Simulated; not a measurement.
# Al8N8, PBE: a self-consistent calculation at fixed positions

Program: an electronic-structure code (development build), plane waves with its own PAW datasets. The cell is a slab in vacuum. It was generated, and needn't be a real material.

## Input

Lengths are in Å, energies in eV and positions fractional. Keys for the starting density, mixing and convergence are left out.

```yaml
crystal:
  lattice:
    - [3.114713, 0.0, 0.0]
    - [0.23953, -5.059757, 0.0]
    - [0.0, 0.0, 18.158088]
  atoms:
    - { symbol: Al, position: [0.76222, 0.975314, 0.117895] }
    - { symbol: Al, position: [0.25032, 0.998277, 0.268237] }
    - { symbol: Al, position: [0.762996, 0.971798, 0.4083] }
    - { symbol: Al, position: [0.234471, 0.030647, 0.570957] }
    - { symbol: Al, position: [0.736392, 0.540047, 0.024409] }
    - { symbol: Al, position: [0.23542, 0.472253, 0.175946] }
    - { symbol: Al, position: [0.757012, 0.488471, 0.312951] }
    - { symbol: Al, position: [0.19125, 0.486031, 0.465762] }
    - { symbol: "N", position: [0.688525, 0.345623, 0.118737] }
    - { symbol: "N", position: [0.256739, 0.337369, 0.265557] }
    - { symbol: "N", position: [0.686785, 0.337912, 0.414203] }
    - { symbol: "N", position: [0.215618, 0.369999, 0.557345] }
    - { symbol: "N", position: [0.746174, 0.894231, 0.024341] }
    - { symbol: "N", position: [0.24967, 0.877989, 0.159123] }
    - { symbol: "N", position: [0.745457, 0.844658, 0.317615] }
    - { symbol: "N", position: [0.208738, 0.883713, 0.464608] }
kpoints:
  mp_grid: { grid: [6, 4, 1], shift: [0.0, 0.0, 0.0] }
magnetization:
  spin_polarized: false
scf:
  occupations: { method: fermi_dirac }
  lower_state_search: "off"
hamiltonian:
  pseudopotentials: { kind: paw }
  xc: pbe
basis:
  ecutwfc: 420
```

## Result

- Free energy: -7380.2034 eV per cell, -461.2627 eV per atom (its zero depends on the PAW datasets)
- Energy extrapolated to zero smearing: -7380.1536 eV per cell
- Valence electrons: 64
- k-points at the start of the run: 14
- Spin: not polarised

Electrons near each atom are the smooth valence density's integral over a sphere (radii in Å: Al 1.40, N 1.02). The spheres may overlap, only waves up to 11 Å⁻¹ are summed, and the values aren't ionic charges.

| Atom | Electrons |
|---|---|
| Al 1 | 4.20 |
| Al 2 | 3.41 |
| Al 3 | 3.81 |
| Al 4 | 2.50 |
| Al 5 | 2.47 |
| Al 6 | 3.31 |
| Al 7 | 3.32 |
| Al 8 | 3.27 |
| N 9 | 5.05 |
| N 10 | 5.29 |
| N 11 | 5.07 |
| N 12 | 4.83 |
| N 13 | 4.79 |
| N 14 | 5.12 |
| N 15 | 5.22 |
| N 16 | 5.03 |

Long-wave Fourier components of the smooth valence density, as its integral over the cell times exp(-iG·r), in electrons:

| h k l | d, Å | Re | Im |
|---|---|---|---|
| 0 0 1 | 18.158 | -8.03 | -30.9 |
| 0 0 2 | 9.079 | 7.20 | -4.48 |
| 0 0 3 | 6.053 | -3.89 | -4.87 |
| 0 1 0 | 5.060 | 2.42 | -1.94 |
| 0 1 1 | 4.874 | 2.94 | 3.12 |
| 0 1 -1 | 4.874 | 2.74 | 6.40 |
| 0 0 4 | 4.540 | 0.89 | -4.00 |
| 0 1 2 | 4.420 | -0.61 | 1.86 |
| 0 1 -2 | 4.420 | 3.93 | 0.46 |
| 0 1 3 | 3.882 | 4.08 | 0.32 |
| 0 1 -3 | 3.882 | -1.32 | 6.34 |
| 0 0 5 | 3.632 | -1.81 | 0.20 |
| 0 1 4 | 3.379 | 0.76 | 4.94 |
| 0 1 -4 | 3.379 | 3.33 | 1.02 |

This state isn't known to be the ground state.
